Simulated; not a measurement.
# O8Cu2Pr4, PBE: a self-consistent calculation at fixed positions

Program: an electronic-structure code (development build), plane waves with its own PAW datasets. The cell is strained, with displaced atoms. It was generated, and needn't be a real material.

## Input

Lengths are in Å, energies in eV and positions fractional. Keys for the starting density, mixing and convergence are left out.

```yaml
crystal:
  lattice:
    - [-0.111334, 7.850439, -0.128003]
    - [4.069713, -0.055667, 0.01908]
    - [1.977544, 2.033661, -6.021736]
  atoms:
    - { symbol: O, position: [0.236782, 0.987142, 0.000955] }
    - { symbol: O, position: [0.743361, 0.973033, 0.053798] }
    - { symbol: O, position: [0.993977, 0.488959, 0.014588] }
    - { symbol: O, position: [0.503932, 0.513623, 0.974812] }
    - { symbol: O, position: [0.357104, 0.267956, 0.499423] }
    - { symbol: O, position: [0.871011, 0.245535, 0.509569] }
    - { symbol: O, position: [0.118951, 0.759143, 0.501623] }
    - { symbol: O, position: [0.612992, 0.759009, 0.510058] }
    - { symbol: Cu, position: [0.011848, 0.001123, 0.997787] }
    - { symbol: Cu, position: [0.511956, 0.005975, 0.000186] }
    - { symbol: Pr, position: [0.16862, 0.339468, 0.297894] }
    - { symbol: Pr, position: [0.656106, 0.360844, 0.302803] }
    - { symbol: Pr, position: [0.331427, 0.654543, 0.693586] }
    - { symbol: Pr, position: [0.827327, 0.586862, 0.699167] }
kpoints:
  mp_grid: { grid: [3, 5, 3], shift: [0.0, 0.5, 0.0] }
magnetization:
  spin_polarized: false
scf:
  occupations: { method: fermi_dirac }
  lower_state_search: "off"
hamiltonian:
  pseudopotentials: { kind: paw }
  xc: pbe
basis:
  ecutwfc: 420
```

## Result

- Free energy: -45542.2832 eV per cell, -3253.0202 eV per atom (its zero depends on the PAW datasets)
- Energy extrapolated to zero smearing: -45541.4894 eV per cell
- Valence electrons: 138
- k-points at the start of the run: 23
- Spin: not polarised

Electrons near each atom are the smooth valence density's integral over a sphere (radii in Å: O 0.95, Cu 1.40, Pr 1.40). The spheres may overlap, only waves up to 11 Å⁻¹ are summed, and the values aren't ionic charges.

| Atom | Electrons |
|---|---|
| O 1 | 5.66 |
| O 2 | 5.64 |
| O 3 | 5.61 |
| O 4 | 5.62 |
| O 5 | 5.73 |
| O 6 | 5.73 |
| O 7 | 5.71 |
| O 8 | 5.73 |
| Cu 9 | 19.22 |
| Cu 10 | 18.78 |
| Pr 11 | 10.49 |
| Pr 12 | 10.47 |
| Pr 13 | 10.55 |
| Pr 14 | 10.57 |

Long-wave Fourier components of the smooth valence density, as its integral over the cell times exp(-iG·r), in electrons:

| h k l | d, Å | Re | Im |
|---|---|---|---|
| 1 0 0 | 7.386 | -0.52 | -0.43 |
| 0 0 1 | 5.997 | 21.7 | -0.70 |
| 1 0 1 | 5.693 | 1.34 | 0.06 |
| 1 0 -1 | 4.035 | -0.26 | 1.25 |
| 0 1 0 | 3.863 | 12.4 | -1.34 |
| 0 1 1 | 3.842 | 16.7 | -2.56 |
| 2 0 1 | 3.765 | 12.4 | -4.68 |
| 2 0 0 | 3.693 | 16.6 | -6.61 |
| 1 -1 0 | 3.624 | -0.18 | -0.32 |
| 1 1 1 | 3.536 | 3.23 | 2.85 |
| 1 -1 -1 | 3.294 | -0.89 | 1.42 |
| 1 1 0 | 3.252 | 0.93 | -3.57 |
| 1 0 2 | 3.178 | 4.04 | -3.02 |
| 0 0 2 | 2.998 | 45.9 | -3.47 |

This state isn't known to be the ground state.
